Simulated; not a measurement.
# Ti4C2S2, PBE: a self-consistent calculation at fixed positions

Program: an electronic-structure code (development build), plane waves with its own PAW datasets. The cell matches entry 9008971 of the Crystallography Open Database, at 0.986 times its volume per atom.

## Input

Lengths are in Å, energies in eV and positions fractional. Keys for the starting density, mixing and convergence are left out.

```yaml
crystal:
  lattice:
    - [3.1946479, 0.0, 0.0]
    - [-1.59732395, 2.7666447, 0.0]
    - [0.0, 0.0, 11.14643503]
  atoms:
    - { symbol: Ti, position: [0.33333, 0.66667, 0.099], spin: 1, spin_axis: [0.03242, 0.69703, -0.71631] }
    - { symbol: Ti, position: [0.66666, 0.33333, 0.599], spin: 1, spin_axis: [-0.71375, 0.19998, 0.67125] }
    - { symbol: Ti, position: [0.33333, 0.66667, 0.401], spin: 1, spin_axis: [0.32937, -0.57105, 0.75194] }
    - { symbol: Ti, position: [0.66667, 0.33334, 0.901], spin: 1, spin_axis: [0.00224, -0.09245, -0.99571] }
    - { symbol: C, position: [0.0, 0.0, 0.0] }
    - { symbol: C, position: [0.0, 0.0, 0.5] }
    - { symbol: S, position: [0.66667, 0.33333, 0.25] }
    - { symbol: S, position: [0.33334, 0.66667, 0.75] }
kpoints:
  mp_grid: { grid: [6, 6, 2], shift: [0.0, 0.0, 0.0] }
magnetization:
  noncollinear: true
  spin_orbit: false
scf:
  occupations: { method: fermi_dirac }
hamiltonian:
  pseudopotentials: { kind: paw }
  xc: pbe
basis:
  ecutwfc: 420
```

## Result

- Free energy: -12314.9059 eV per cell, -1539.3632 eV per atom (its zero depends on the PAW datasets)
- Energy extrapolated to zero smearing: -12314.8773 eV per cell
- Valence electrons: 68
- k-points at the start of the run: 20
- Spin: spinor wavefunctions, with every site's spin moment under 0.01 μB

Electrons near each atom are the smooth valence density's integral over a sphere (radii in Å: Ti 1.40, C 1.06, S 1.32). The spheres may overlap, only waves up to 11 Å⁻¹ are summed, and the values aren't ionic charges.

| Atom | Electrons |
|---|---|
| Ti 1 | 11.37 |
| Ti 2 | 11.37 |
| Ti 3 | 11.37 |
| Ti 4 | 11.37 |
| C 5 | 3.95 |
| C 6 | 3.95 |
| S 7 | 5.63 |
| S 8 | 5.63 |

Long-wave Fourier components of the smooth valence density, as its integral over the cell times exp(-iG·r), in electrons:

| h k l | d, Å | Re | Im |
|---|---|---|---|
| 0 0 2 | 5.573 | 10.6 | 0.00 |
| 0 0 4 | 2.787 | -12.6 | 0.00 |
| 0 1 0 | 2.767 | -11.5 | 0.00 |
| 1 0 0 | 2.767 | -11.5 | 0.00 |
| 1 -1 0 | 2.767 | -11.5 | 0.00 |
| 0 1 1 | 2.685 | 9.69 | 0.00 |
| 0 1 -1 | 2.685 | -9.69 | 0.00 |
| 1 0 1 | 2.685 | -9.69 | 0.00 |
| 1 0 -1 | 2.685 | 9.69 | 0.00 |
| 1 -1 1 | 2.685 | 9.69 | 0.00 |
| 1 -1 -1 | 2.685 | -9.69 | 0.00 |
| 1 0 2 | 2.478 | 1.55 | 0.00 |
| 1 0 -2 | 2.478 | 1.55 | 0.00 |
| 1 -1 2 | 2.478 | 1.55 | 0.00 |

This state isn't known to be the ground state.
